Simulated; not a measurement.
# K2S3Fe, B3LYP5: a self-consistent calculation at fixed positions

Program: an electronic-structure code (development build), plane waves with its own PAW datasets. The system is an isolated atom, molecule or cluster in a periodic box.

## Input

Lengths are in Å, energies in eV and positions fractional. Keys for the starting density, mixing and convergence are left out.

```yaml
crystal:
  lattice:
    - [15.293662, 0.0, 0.0]
    - [0.0, 15.293662, 0.0]
    - [0.0, 0.0, 15.293662]
  atoms:
    - { symbol: K, position: [0.5, 0.5, 0.5] }
    - { symbol: K, position: [0.431775861, 0.70728955, 0.65917917] }
    - { symbol: S, position: [0.550522276, 0.523951524, 0.704768085] }
    - { symbol: Fe, position: [0.659219625, 0.606054443, 0.65917917], spin: 4 }
    - { symbol: S, position: [0.618746415, 0.683338026, 0.545588914] }
    - { symbol: S, position: [0.767916974, 0.523951524, 0.613590256] }
kpoints:
  mp_grid: { grid: [1, 1, 1], shift: [0, 0, 0] }
magnetization:
  spin_polarized: true
scf:
  occupations: { method: fermi_dirac }
hamiltonian:
  pseudopotentials: { kind: paw }
  xc: b3lyp5
basis:
  ecutwfc: 420
```

## Result

- Free energy: -10284.3642 eV per cell, -1714.0607 eV per atom (its zero depends on the PAW datasets)
- Energy extrapolated to zero smearing: -10284.3639 eV per cell
- Valence electrons: 52
- k-points at the start of the run: 1
- Spin: collinear
- Total spin moment of the cell: about 4.0 μB

Electrons near each atom are the smooth valence density's integral over a sphere (radii in Å: K 1.40, S 1.32, Fe 1.40). The spheres may overlap, only waves up to 11 Å⁻¹ are summed, and the values aren't ionic charges. The spin moments are the program's own, from other spheres that don't overlap.

| Atom | Electrons | Spin moment, μB |
|---|---|---|
| K 1 | 7.78 | 0.01 |
| K 2 | 7.78 | 0.01 |
| S 3 | 5.26 | 0.18 |
| Fe 4 | 15.52 | 3.41 |
| S 5 | 5.24 | 0.11 |
| S 6 | 5.11 | -0.20 |

Long-wave Fourier components of the smooth valence density, as its integral over the cell times exp(-iG·r), in electrons:

| h k l | d, Å | Re | Im |
|---|---|---|---|
| 0 0 1 | 15.294 | -33.5 | 31.8 |
| 0 1 0 | 15.294 | -37.5 | 25.1 |
| 1 0 0 | 15.294 | -34.0 | 22.0 |
| 0 1 1 | 10.814 | 6.73 | -37.9 |
| 0 1 -1 | 10.814 | 41.5 | 6.69 |
| 1 0 1 | 10.814 | 7.03 | -33.7 |
| 1 0 -1 | 10.814 | 36.6 | 5.40 |
| 1 1 0 | 10.814 | 13.7 | -35.6 |
| 1 -1 0 | 10.814 | 33.1 | -1.51 |
| 1 1 1 | 8.830 | 17.0 | 28.4 |
| 1 1 -1 | 8.830 | -33.5 | 15.0 |
| 1 -1 1 | 8.830 | -20.2 | 19.0 |
| 1 -1 -1 | 8.830 | -23.4 | -17.5 |
| 0 0 2 | 7.647 | -0.85 | -32.1 |

This state isn't known to be the ground state.
